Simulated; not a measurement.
# Tl4Ge2Hf2S8, r2SCAN: a self-consistent calculation at fixed positions

Program: an electronic-structure code (development build), plane waves with its own PAW datasets. The cell is disordered. It was generated, and needn't be a real material.

## Input

Lengths are in Å, energies in eV and positions fractional. Keys for the starting density, mixing and convergence are left out.

```yaml
crystal:
  lattice:
    - [7.342747, 0.441892, 1.293108]
    - [-0.329866, 8.503846, -0.315745]
    - [-0.209944, 0.432738, 6.397276]
  atoms:
    - { symbol: Tl, position: [0.774629, 0.194108, 0.586099] }
    - { symbol: Tl, position: [0.110085, 0.315494, 0.17259] }
    - { symbol: Tl, position: [0.379572, 0.786816, 0.624472] }
    - { symbol: Tl, position: [0.388592, 0.123918, 0.853] }
    - { symbol: Ge, position: [0.417165, 0.852967, 0.158418] }
    - { symbol: Ge, position: [0.020884, 0.471869, 0.584462] }
    - { symbol: Hf, position: [0.766594, 0.076837, 0.093459] }
    - { symbol: Hf, position: [0.691724, 0.614929, 0.896759] }
    - { symbol: S, position: [0.007319, 0.762972, 0.387463] }
    - { symbol: S, position: [0.39972, 0.445604, 0.681651] }
    - { symbol: S, position: [0.711411, 0.519766, 0.367512] }
    - { symbol: S, position: [0.370591, 0.540618, 0.290439] }
    - { symbol: S, position: [0.17687, 0.031128, 0.417552] }
    - { symbol: S, position: [0.124961, 0.608641, 0.927477] }
    - { symbol: S, position: [0.446037, 0.234306, 0.384314] }
    - { symbol: S, position: [0.004515, 0.872416, 0.768351] }
kpoints:
  mp_grid: { grid: [3, 2, 3], shift: [0.5, 0.5, 0.0] }
magnetization:
  spin_polarized: false
scf:
  occupations: { method: fermi_dirac, width: 0.1044 }
  lower_state_search: "off"
hamiltonian:
  pseudopotentials: { kind: paw }
  xc: r2scan
basis:
  ecutwfc: 500
```

## Result

- Free energy: -93143.9006 eV per cell, -5821.4938 eV per atom (its zero depends on the PAW datasets)
- Energy extrapolated to zero smearing: -93143.7003 eV per cell
- Valence electrons: 180
- k-points at the start of the run: 9
- Spin: not polarised

Electrons near each atom are the smooth valence density's integral over a sphere (radii in Å: Tl 1.40, Ge 1.40, Hf 1.40, S 1.32). The spheres may overlap, only waves up to 11 Å⁻¹ are summed, and the values aren't ionic charges.

| Atom | Electrons |
|---|---|
| Tl 1 | 11.24 |
| Tl 2 | 11.23 |
| Tl 3 | 11.23 |
| Tl 4 | 11.22 |
| Ge 5 | 12.56 |
| Ge 6 | 12.55 |
| Hf 7 | 23.46 |
| Hf 8 | 23.41 |
| S 9 | 5.00 |
| S 10 | 5.13 |
| S 11 | 5.06 |
| S 12 | 5.08 |
| S 13 | 5.09 |
| S 14 | 5.08 |
| S 15 | 5.11 |
| S 16 | 5.08 |

Long-wave Fourier components of the smooth valence density, as its integral over the cell times exp(-iG·r), in electrons:

| h k l | d, Å | Re | Im |
|---|---|---|---|
| 0 1 0 | 8.511 | -1.13 | 0.77 |
| 1 0 0 | 7.390 | -8.49 | 14.3 |
| 0 0 1 | 6.345 | 14.8 | 3.50 |
| 1 1 0 | 5.608 | -3.53 | -11.9 |
| 1 -1 0 | 5.553 | -16.3 | 14.5 |
| 1 0 1 | 5.199 | -17.4 | 19.3 |
| 0 1 1 | 5.162 | 1.70 | -11.1 |
| 0 1 -1 | 5.016 | 25.3 | 23.6 |
| 1 0 -1 | 4.504 | -8.54 | 25.0 |
| 1 1 1 | 4.500 | -3.21 | -7.60 |
| 1 -1 1 | 4.375 | 39.1 | 14.5 |
| 0 2 0 | 4.256 | 7.30 | -28.8 |
| 1 -1 -1 | 4.006 | -7.24 | 2.79 |
| 1 1 -1 | 3.957 | -16.1 | 3.97 |

This state isn't known to be the ground state.
